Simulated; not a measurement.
# Ag5Nd5Li7, PBE: a self-consistent calculation at fixed positions

Program: an electronic-structure code (development build), plane waves with its own PAW datasets. The cell is a stack of two films. It was generated, and needn't be a real material.

## Input

Lengths are in Å, energies in eV and positions fractional. Keys for the starting density, mixing and convergence are left out.

```yaml
crystal:
  lattice:
    - [3.432815, 0.001403, 0.004407]
    - [-0.001668, -4.053155, -0.002474]
    - [0.038825, 0.018336, 30.066269]
  atoms:
    - { symbol: Ag, position: [0.688214, 0.678861, 0.091659] }
    - { symbol: Ag, position: [0.689305, 0.663738, 0.218172] }
    - { symbol: Ag, position: [0.683212, 0.675074, 0.339803] }
    - { symbol: Ag, position: [0.671637, 0.669853, 0.46475] }
    - { symbol: Ag, position: [0.679327, 0.653296, 0.587461] }
    - { symbol: Nd, position: [0.20111, 0.166163, 0.029281] }
    - { symbol: Nd, position: [0.187149, 0.167498, 0.155754] }
    - { symbol: Nd, position: [0.191595, 0.17789, 0.278538] }
    - { symbol: Nd, position: [0.183876, 0.177394, 0.403059] }
    - { symbol: Nd, position: [0.193824, 0.185226, 0.526915] }
    - { symbol: Li, position: [0.993207, 0.438786, 0.652741] }
    - { symbol: Li, position: [0.501952, 0.925894, 0.704817] }
    - { symbol: Li, position: [0.001335, 0.441245, 0.756364] }
    - { symbol: Li, position: [0.506297, 0.940502, 0.8094] }
    - { symbol: Li, position: [0.012777, 0.451299, 0.85701] }
    - { symbol: Li, position: [0.497397, 0.941596, 0.908349] }
    - { symbol: Li, position: [0.989517, 0.441098, 0.959879] }
kpoints:
  mp_grid: { grid: [5, 5, 1], shift: [0.5, 0.5, 0.0] }
magnetization:
  spin_polarized: false
scf:
  occupations: { method: fermi_dirac }
  lower_state_search: "off"
hamiltonian:
  pseudopotentials: { kind: paw }
  xc: pbe
basis:
  ecutwfc: 420
```

## Result

- Free energy: -76033.0925 eV per cell, -4472.5349 eV per atom (its zero depends on the PAW datasets)
- Energy extrapolated to zero smearing: -76031.4145 eV per cell
- Valence electrons: 186
- k-points at the start of the run: 13
- Spin: not polarised

Electrons near each atom are the smooth valence density's integral over a sphere (radii in Å: Ag 1.40, Nd 1.40, Li 1.40). The spheres may overlap, only waves up to 11 Å⁻¹ are summed, and the values aren't ionic charges.

| Atom | Electrons |
|---|---|
| Ag 1 | 18.07 |
| Ag 2 | 18.09 |
| Ag 3 | 18.08 |
| Ag 4 | 18.09 |
| Ag 5 | 18.03 |
| Nd 6 | 11.55 |
| Nd 7 | 11.51 |
| Nd 8 | 11.53 |
| Nd 9 | 11.52 |
| Nd 10 | 11.51 |
| Li 11 | 2.57 |
| Li 12 | 2.43 |
| Li 13 | 2.46 |
| Li 14 | 2.47 |
| Li 15 | 2.47 |
| Li 16 | 2.46 |
| Li 17 | 2.65 |

Long-wave Fourier components of the smooth valence density, as its integral over the cell times exp(-iG·r), in electrons:

| h k l | d, Å | Re | Im |
|---|---|---|---|
| 0 0 1 | 30.066 | -25.3 | -56.6 |
| 0 0 2 | 15.033 | 14.6 | -15.7 |
| 0 0 3 | 10.022 | -9.98 | -1.98 |
| 0 0 4 | 7.516 | -1.09 | -18.0 |
| 0 0 5 | 6.013 | 2.41 | -3.51 |
| 0 0 6 | 5.011 | -11.3 | -4.41 |
| 0 0 7 | 4.295 | -6.25 | -13.5 |
| 0 1 0 | 4.053 | -19.0 | 25.5 |
| 0 1 -1 | 4.018 | 1.17 | -15.7 |
| 0 1 1 | 4.016 | 19.3 | -9.31 |
| 0 1 -2 | 3.915 | -8.29 | -8.59 |
| 0 1 2 | 3.912 | 7.37 | 4.20 |
| 0 1 -3 | 3.759 | 2.75 | 1.73 |
| 0 0 8 | 3.758 | -7.79 | 30.2 |

This state isn't known to be the ground state.
